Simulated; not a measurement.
# O8Re2Bi2, PBE: a self-consistent calculation at fixed positions

Program: an electronic-structure code (development build), plane waves with its own PAW datasets. The cell is strained, with displaced atoms. It was generated, and needn't be a real material.

## Input

Lengths are in Å, energies in eV and positions fractional. Keys for the starting density, mixing and convergence are left out.

```yaml
crystal:
  lattice:
    - [3.857946, 0.022934, 0.004982]
    - [1.884425, -7.297535, 0.006331]
    - [-0.007182, 0.00285, -5.530526]
  atoms:
    - { symbol: O, position: [0.16391, 0.624374, 0.490738] }
    - { symbol: O, position: [0.849844, 0.358765, 0.992565] }
    - { symbol: O, position: [0.787066, 0.384926, 0.50471] }
    - { symbol: O, position: [0.21941, 0.611091, 0.998528] }
    - { symbol: Re, position: [0.087977, 0.825882, 0.758309] }
    - { symbol: Re, position: [0.938251, 0.169614, 0.265589] }
    - { symbol: Bi, position: [0.335168, 0.37258, 0.738547] }
    - { symbol: Bi, position: [0.705473, 0.606419, 0.267299] }
    - { symbol: O, position: [0.608178, 0.820533, 0.742309] }
    - { symbol: O, position: [0.435755, 0.180716, 0.233146] }
    - { symbol: O, position: [0.99798, 0.982759, 0.001867] }
    - { symbol: O, position: [0.007855, 0.012502, 0.48575] }
kpoints:
  mp_grid: { grid: [5, 3, 3], shift: [0.5, 0.5, 0.5] }
magnetization:
  spin_polarized: false
scf:
  occupations: { method: fermi_dirac }
  lower_state_search: "off"
hamiltonian:
  pseudopotentials: { kind: paw }
  xc: pbe
basis:
  ecutwfc: 420
```

## Result

- Free energy: -51064.1551 eV per cell, -4255.3463 eV per atom (its zero depends on the PAW datasets)
- Energy extrapolated to zero smearing: -51064.0615 eV per cell
- Valence electrons: 108
- k-points at the start of the run: 23
- Spin: not polarised

Electrons near each atom are the smooth valence density's integral over a sphere (radii in Å: O 0.95, Re 1.40, Bi 1.40). The spheres may overlap, only waves up to 11 Å⁻¹ are summed, and the values aren't ionic charges.

| Atom | Electrons |
|---|---|
| O 1 | 5.75 |
| O 2 | 5.71 |
| O 3 | 5.80 |
| O 4 | 5.69 |
| Re 5 | 14.55 |
| Re 6 | 14.88 |
| Bi 7 | 12.72 |
| Bi 8 | 12.81 |
| O 9 | 5.77 |
| O 10 | 5.76 |
| O 11 | 5.82 |
| O 12 | 5.92 |

Long-wave Fourier components of the smooth valence density, as its integral over the cell times exp(-iG·r), in electrons:

| h k l | d, Å | Re | Im |
|---|---|---|---|
| 0 1 0 | 7.309 | -6.99 | -1.45 |
| 0 0 1 | 5.530 | -2.24 | -0.30 |
| 0 1 -1 | 4.412 | 15.6 | 0.50 |
| 0 1 1 | 4.408 | -12.3 | 0.67 |
| 1 0 0 | 3.741 | 18.9 | 0.22 |
| 1 1 0 | 3.719 | 18.6 | 0.42 |
| 0 2 0 | 3.654 | -4.97 | 0.18 |
| 1 0 -1 | 3.102 | -17.0 | 0.02 |
| 1 0 1 | 3.095 | 17.1 | -4.43 |
| 1 1 -1 | 3.090 | 19.4 | 1.18 |
| 1 1 1 | 3.082 | -18.8 | 2.11 |
| 0 2 -1 | 3.050 | 36.0 | 5.31 |
| 0 2 1 | 3.047 | -37.7 | -0.46 |
| 1 -1 0 | 3.042 | 8.27 | -2.15 |

This state isn't known to be the ground state.
